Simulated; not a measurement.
# Ge4Mn4La4, RPBE +U: a self-consistent calculation at fixed positions

Program: an electronic-structure code (development build), plane waves with its own PAW datasets. The cell is a crystal's, with a point defect. It was generated, and needn't be a real material.

## Input

Lengths are in Å, energies in eV and positions fractional. Keys for the starting density, mixing and convergence are left out.

```yaml
crystal:
  lattice:
    - [7.454312, 0.010728, -0.017031]
    - [0.006241, 4.202633, -0.008826]
    - [-0.019584, -0.017445, 8.593185]
  atoms:
    - { symbol: Ge, position: [0.274318, 0.228458, 0.358939] }
    - { symbol: Ge, position: [0.232337, 0.771663, 0.843312] }
    - { symbol: Mn, position: [0.747381, 0.252929, 0.121287] }
    - { symbol: Ge, position: [0.713298, 0.735876, 0.642208] }
    - { symbol: Mn, position: [0.111155, 0.276765, 0.088129] }
    - { symbol: Mn, position: [0.346664, 0.784304, 0.60003] }
    - { symbol: Ge, position: [0.606077, 0.236775, 0.411636] }
    - { symbol: Mn, position: [0.87072, 0.779518, 0.92259] }
    - { symbol: La, position: [0.016643, 0.234115, 0.687688] }
    - { symbol: La, position: [0.474225, 0.768733, 0.161552] }
    - { symbol: La, position: [0.527809, 0.220407, 0.813097] }
    - { symbol: La, position: [0.948732, 0.728993, 0.305623] }
kpoints:
  mp_grid: { grid: [3, 4, 2], shift: [0.0, 0.0, 0.5] }
magnetization:
  spin_polarized: false
scf:
  occupations: { method: fermi_dirac }
  lower_state_search: "off"
hamiltonian:
  pseudopotentials: { kind: paw }
  xc: rpbe
  hubbard:
    projectors: all-electron-ortho-atomic
    sites: [{ species: La, l: d, u_eff: 6.08 }]
basis:
  ecutwfc: 420
```

## Result

- Free energy: -57832.8685 eV per cell, -4819.4057 eV per atom (its zero depends on the PAW datasets)
- Energy extrapolated to zero smearing: -57832.4768 eV per cell
- Valence electrons: 160
- k-points at the start of the run: 12
- Spin: not polarised

Electrons near each atom are the smooth valence density's integral over a sphere (radii in Å: Ge 1.40, Mn 1.40, La 1.40). The spheres may overlap, only waves up to 11 Å⁻¹ are summed, and the values aren't ionic charges.

| Atom | Electrons |
|---|---|
| Ge 1 | 13.07 |
| Ge 2 | 13.28 |
| Mn 3 | 14.48 |
| Ge 4 | 13.10 |
| Mn 5 | 14.22 |
| Mn 6 | 14.43 |
| Ge 7 | 12.94 |
| Mn 8 | 14.26 |
| La 9 | 8.23 |
| La 10 | 8.25 |
| La 11 | 8.27 |
| La 12 | 8.18 |

Eigenvalues of the Hubbard occupation matrices (for one spin):

- La 9 5d: 0.12 0.14 0.18 0.20 0.27
- La 10 5d: 0.14 0.17 0.18 0.18 0.30
- La 11 5d: 0.14 0.14 0.20 0.25 0.27
- La 12 5d: 0.12 0.16 0.18 0.19 0.21

Long-wave Fourier components of the smooth valence density, as the integral over the cell of the density times exp(-iG·r), in electrons:

| h k l | d, Å | Re | Im |
|---|---|---|---|
| 0 0 1 | 8.593 | 4.79 | 2.43 |
| 1 0 0 | 7.454 | -1.88 | 0.59 |
| 1 0 -1 | 5.644 | 19.5 | 6.35 |
| 1 0 1 | 5.618 | 25.2 | 5.88 |
| 0 0 2 | 4.296 | -4.14 | -5.89 |
| 0 1 0 | 4.203 | 7.39 | -0.23 |
| 0 1 -1 | 3.781 | 36.9 | -5.52 |
| 0 1 1 | 3.769 | -39.7 | 2.89 |
| 1 0 -2 | 3.730 | -9.16 | 4.93 |
| 2 0 0 | 3.727 | -22.9 | -1.77 |
| 1 0 2 | 3.715 | 12.1 | 4.89 |
| 1 1 0 | 3.665 | -2.64 | -1.66 |
| 1 -1 0 | 3.656 | -4.81 | -4.24 |
| 2 0 -1 | 3.425 | 10.1 | 3.70 |

This state isn't known to be the ground state. Spin polarisation was switched off, and a magnetic state may lie much lower.
